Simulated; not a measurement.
# Li12Cr2Na2, PBE: a self-consistent calculation at fixed positions

Program: an electronic-structure code (development build), plane waves with its own PAW datasets. The cell is disordered. It was generated, and needn't be a real material.

## Input

Lengths are in Å, energies in eV and positions fractional. Keys for the starting density, mixing and convergence are left out.

```yaml
crystal:
  lattice:
    - [5.335676, -0.72352, -0.622312]
    - [0.419796, 8.226333, -0.678842]
    - [-0.511925, -0.692932, 6.750286]
  atoms:
    - { symbol: Li, position: [0.970169, 0.177521, 0.971919] }
    - { symbol: Li, position: [0.274017, 0.793809, 0.788536] }
    - { symbol: Li, position: [0.627342, 0.330443, 0.705912] }
    - { symbol: Li, position: [0.124936, 0.489137, 0.102834] }
    - { symbol: Li, position: [0.777769, 0.142581, 0.289547] }
    - { symbol: Li, position: [0.626886, 0.456754, 0.084021] }
    - { symbol: Li, position: [0.468061, 0.096577, 0.942869] }
    - { symbol: Li, position: [0.978646, 0.901052, 0.097211] }
    - { symbol: Li, position: [0.530264, 0.018663, 0.538534] }
    - { symbol: Li, position: [0.08825, 0.041093, 0.631126] }
    - { symbol: Li, position: [0.861518, 0.630418, 0.823047] }
    - { symbol: Li, position: [0.014677, 0.400207, 0.549535] }
    - { symbol: Cr, position: [0.315992, 0.222381, 0.31593] }
    - { symbol: Cr, position: [0.476734, 0.765925, 0.163961] }
    - { symbol: Na, position: [0.951754, 0.714714, 0.401794] }
    - { symbol: Na, position: [0.454761, 0.572199, 0.486895] }
kpoints:
  mp_grid: { grid: [4, 3, 3], shift: [0.5, 0.0, 0.0] }
magnetization:
  spin_polarized: false
scf:
  occupations: { method: fermi_dirac }
  lower_state_search: "off"
hamiltonian:
  pseudopotentials: { kind: paw }
  xc: pbe
basis:
  ecutwfc: 420
```

## Result

- Free energy: -12174.3619 eV per cell, -760.8976 eV per atom (its zero depends on the PAW datasets)
- Energy extrapolated to zero smearing: -12173.9866 eV per cell
- Valence electrons: 82
- k-points at the start of the run: 18
- Spin: not polarised

Electrons near each atom are the smooth valence density's integral over a sphere (radii in Å: Li 1.40, Cr 1.40, Na 1.40). The spheres may overlap, only waves up to 11 Å⁻¹ are summed, and the values aren't ionic charges.

| Atom | Electrons |
|---|---|
| Li 1 | 2.68 |
| Li 2 | 2.65 |
| Li 3 | 2.66 |
| Li 4 | 2.65 |
| Li 5 | 2.74 |
| Li 6 | 2.63 |
| Li 7 | 2.65 |
| Li 8 | 2.62 |
| Li 9 | 2.67 |
| Li 10 | 2.57 |
| Li 11 | 2.60 |
| Li 12 | 2.60 |
| Cr 13 | 12.90 |
| Cr 14 | 12.83 |
| Na 15 | 8.41 |
| Na 16 | 8.44 |

Long-wave Fourier components of the smooth valence density, as its integral over the cell times exp(-iG·r), in electrons:

| h k l | d, Å | Re | Im |
|---|---|---|---|
| 0 1 0 | 8.071 | -3.18 | 6.22 |
| 0 0 1 | 6.561 | -8.34 | -23.0 |
| 0 1 -1 | 5.688 | 3.48 | 3.64 |
| 1 0 0 | 5.305 | -12.5 | -9.90 |
| 1 -1 0 | 4.675 | 7.77 | -0.50 |
| 0 1 1 | 4.650 | 8.66 | 1.91 |
| 1 0 -1 | 4.577 | 6.64 | -5.39 |
| 1 1 0 | 4.226 | -4.23 | -3.79 |
| 1 1 -1 | 4.065 | 2.17 | -19.1 |
| 0 2 0 | 4.035 | -18.1 | -11.6 |
| 1 -1 -1 | 3.903 | -13.0 | 14.9 |
| 0 2 -1 | 3.799 | 2.48 | -9.88 |
| 1 0 1 | 3.785 | -8.16 | 11.9 |
| 1 -1 1 | 3.718 | -3.11 | -2.02 |

This state isn't known to be the ground state.
